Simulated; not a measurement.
# Au2Tl2Cl7I, PBE: a self-consistent calculation at fixed positions

Program: an electronic-structure code (development build), plane waves with its own PAW datasets. The cell is a crystal's, with a point defect. It was generated, and needn't be a real material.

## Input

Lengths are in Å, energies in eV and positions fractional. Keys for the starting density, mixing and convergence are left out.

```yaml
crystal:
  lattice:
    - [-0.008576, 6.012701, 0.01802]
    - [6.442984, -3.015404, 0.00691]
    - [2.098691, -0.032269, -9.974787]
  atoms:
    - { symbol: Au, position: [0.01878, 0.514414, 0.503652] }
    - { symbol: Au, position: [0.513667, 0.473045, 0.957236] }
    - { symbol: Tl, position: [0.164486, 0.982337, 0.722293] }
    - { symbol: Tl, position: [0.742003, 0.016874, 0.236785] }
    - { symbol: Cl, position: [0.862824, 0.140304, 0.580484] }
    - { symbol: Cl, position: [0.660708, 0.850521, 0.922609] }
    - { symbol: Cl, position: [0.270627, 0.888413, 0.450125] }
    - { symbol: Cl, position: [0.316566, 0.144891, 0.059317] }
    - { symbol: Cl, position: [0.719719, 0.523067, 0.646016] }
    - { symbol: Cl, position: [0.145451, 0.444574, 0.864176] }
    - { symbol: Cl, position: [0.297514, 0.473467, 0.376806] }
    - { symbol: I, position: [0.839143, 0.585557, 0.10955] }
kpoints:
  mp_grid: { grid: [4, 3, 2], shift: [0.0, 0.0, 0.5] }
magnetization:
  spin_polarized: false
scf:
  occupations: { method: fermi_dirac }
  lower_state_search: "off"
hamiltonian:
  pseudopotentials: { kind: paw }
  xc: pbe
basis:
  ecutwfc: 420
```

## Result

- Free energy: -64261.4731 eV per cell, -5355.1228 eV per atom (its zero depends on the PAW datasets)
- Energy extrapolated to zero smearing: -64261.4516 eV per cell
- Valence electrons: 130
- k-points at the start of the run: 12
- Spin: not polarised

Electrons near each atom are the smooth valence density's integral over a sphere (radii in Å: Au 1.40, Tl 1.40, Cl 1.28, I 1.40). The spheres may overlap, only waves up to 11 Å⁻¹ are summed, and the values aren't ionic charges.

| Atom | Electrons |
|---|---|
| Au 1 | 17.88 |
| Au 2 | 18.11 |
| Tl 3 | 11.11 |
| Tl 4 | 11.07 |
| Cl 5 | 6.18 |
| Cl 6 | 6.18 |
| Cl 7 | 6.17 |
| Cl 8 | 6.32 |
| Cl 9 | 6.18 |
| Cl 10 | 6.20 |
| Cl 11 | 6.22 |
| I 12 | 15.15 |

Long-wave Fourier components of the smooth valence density, as its integral over the cell times exp(-iG·r), in electrons:

| h k l | d, Å | Re | Im |
|---|---|---|---|
| 0 0 1 | 9.980 | 6.26 | 2.36 |
| 0 1 0 | 6.304 | -26.1 | 3.49 |
| 0 1 1 | 5.899 | -4.20 | -0.43 |
| 1 -1 0 | 5.430 | 4.14 | -9.74 |
| 1 0 0 | 5.424 | 10.6 | 6.78 |
| 0 0 2 | 4.990 | 24.9 | -6.24 |
| 1 -1 -1 | 4.968 | 27.1 | -19.1 |
| 1 0 1 | 4.939 | -15.6 | 14.3 |
| 0 1 -1 | 4.899 | -9.12 | 1.04 |
| 1 0 -1 | 4.609 | -40.4 | 11.3 |
| 1 -1 1 | 4.594 | 39.1 | -2.00 |
| 0 1 2 | 4.369 | -36.4 | -4.90 |
| 1 -1 -2 | 3.857 | 19.6 | -10.6 |
| 1 0 2 | 3.833 | 17.9 | -20.3 |

This state isn't known to be the ground state.
